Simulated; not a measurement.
# Cs3Se2Ga8H, PBE: a self-consistent calculation at fixed positions

Program: an electronic-structure code (development build), plane waves with its own PAW datasets. The cell is a known structure type with other elements put in, at an estimated volume. It was generated, and needn't be a real material.

## Input

Lengths are in Å, energies in eV and positions fractional. Keys for the starting density, mixing and convergence are left out.

```yaml
crystal:
  lattice:
    - [5.984729, 3.509046, 0.0]
    - [5.984729, -3.509046, 0.0]
    - [3.539365, 0.0, -8.577799]
  atoms:
    - { symbol: Cs, position: [0.0, 0.0, 0.0] }
    - { symbol: Cs, position: [0.19761, 0.19761, 0.39276] }
    - { symbol: Cs, position: [0.80239, 0.80239, 0.60724] }
    - { symbol: Se, position: [0.42702, 0.42702, 0.76505] }
    - { symbol: Se, position: [0.57298, 0.57298, 0.23495] }
    - { symbol: Ga, position: [0.6974, 0.2754, 0.3094] }
    - { symbol: Ga, position: [0.7246, 0.3026, 0.6906] }
    - { symbol: Ga, position: [0.3026, 0.7246, 0.6906] }
    - { symbol: Ga, position: [0.2754, 0.6974, 0.3094] }
    - { symbol: Ga, position: [0.3906, 0.3906, 0.9793] }
    - { symbol: Ga, position: [0.6094, 0.6094, 0.0207] }
    - { symbol: Ga, position: [0.2881, 0.2881, 0.738] }
    - { symbol: Ga, position: [0.7119, 0.7119, 0.262] }
    - { symbol: H, position: [0.5, 0.5, 0.0] }
kpoints:
  mp_grid: { grid: [3, 3, 2], shift: [0.5, 0.5, 0.5] }
magnetization:
  spin_polarized: false
scf:
  occupations: { method: fermi_dirac }
  lower_state_search: "off"
hamiltonian:
  pseudopotentials: { kind: paw }
  xc: pbe
basis:
  ecutwfc: 420
```

## Result

- Free energy: -58188.9832 eV per cell, -4156.3559 eV per atom (its zero depends on the PAW datasets)
- Energy extrapolated to zero smearing: -58188.8702 eV per cell
- Valence electrons: 164
- k-points at the start of the run: 6
- Spin: not polarised

Electrons near each atom are the smooth valence density's integral over a sphere (radii in Å: Cs 1.40, Se 1.40, Ga 1.40, H 0.66). The spheres may overlap, only waves up to 11 Å⁻¹ are summed, and the values aren't ionic charges.

| Atom | Electrons |
|---|---|
| Cs 1 | 6.72 |
| Cs 2 | 6.73 |
| Cs 3 | 6.73 |
| Se 4 | 18.38 |
| Se 5 | 18.38 |
| Ga 6 | 13.18 |
| Ga 7 | 13.18 |
| Ga 8 | 13.18 |
| Ga 9 | 13.18 |
| Ga 10 | 13.20 |
| Ga 11 | 13.20 |
| Ga 12 | 13.20 |
| Ga 13 | 13.20 |
| H 14 | 0.93 |

Long-wave Fourier components of the smooth valence density, as its integral over the cell times exp(-iG·r), in electrons:

| h k l | d, Å | Re | Im |
|---|---|---|---|
| 0 0 1 | 8.578 | 4.01 | 0.00 |
| 0 1 0 | 5.926 | -50.2 | 0.00 |
| 1 0 0 | 5.926 | -50.2 | 0.00 |
| 1 1 1 | 5.755 | -27.0 | 0.00 |
| 1 1 0 | 5.532 | 43.5 | 0.00 |
| 0 1 1 | 5.421 | 14.8 | 0.00 |
| 1 0 1 | 5.421 | 14.8 | 0.00 |
| 0 1 -1 | 4.468 | -40.1 | 0.00 |
| 1 0 -1 | 4.468 | -40.1 | 0.00 |
| 0 0 2 | 4.289 | -49.0 | 0.00 |
| 1 1 2 | 4.268 | -26.2 | 0.00 |
| 1 1 -1 | 4.005 | 31.9 | 0.00 |
| 1 0 2 | 3.870 | 34.1 | 0.00 |
| 0 1 2 | 3.870 | 34.1 | 0.00 |

This state isn't known to be the ground state.
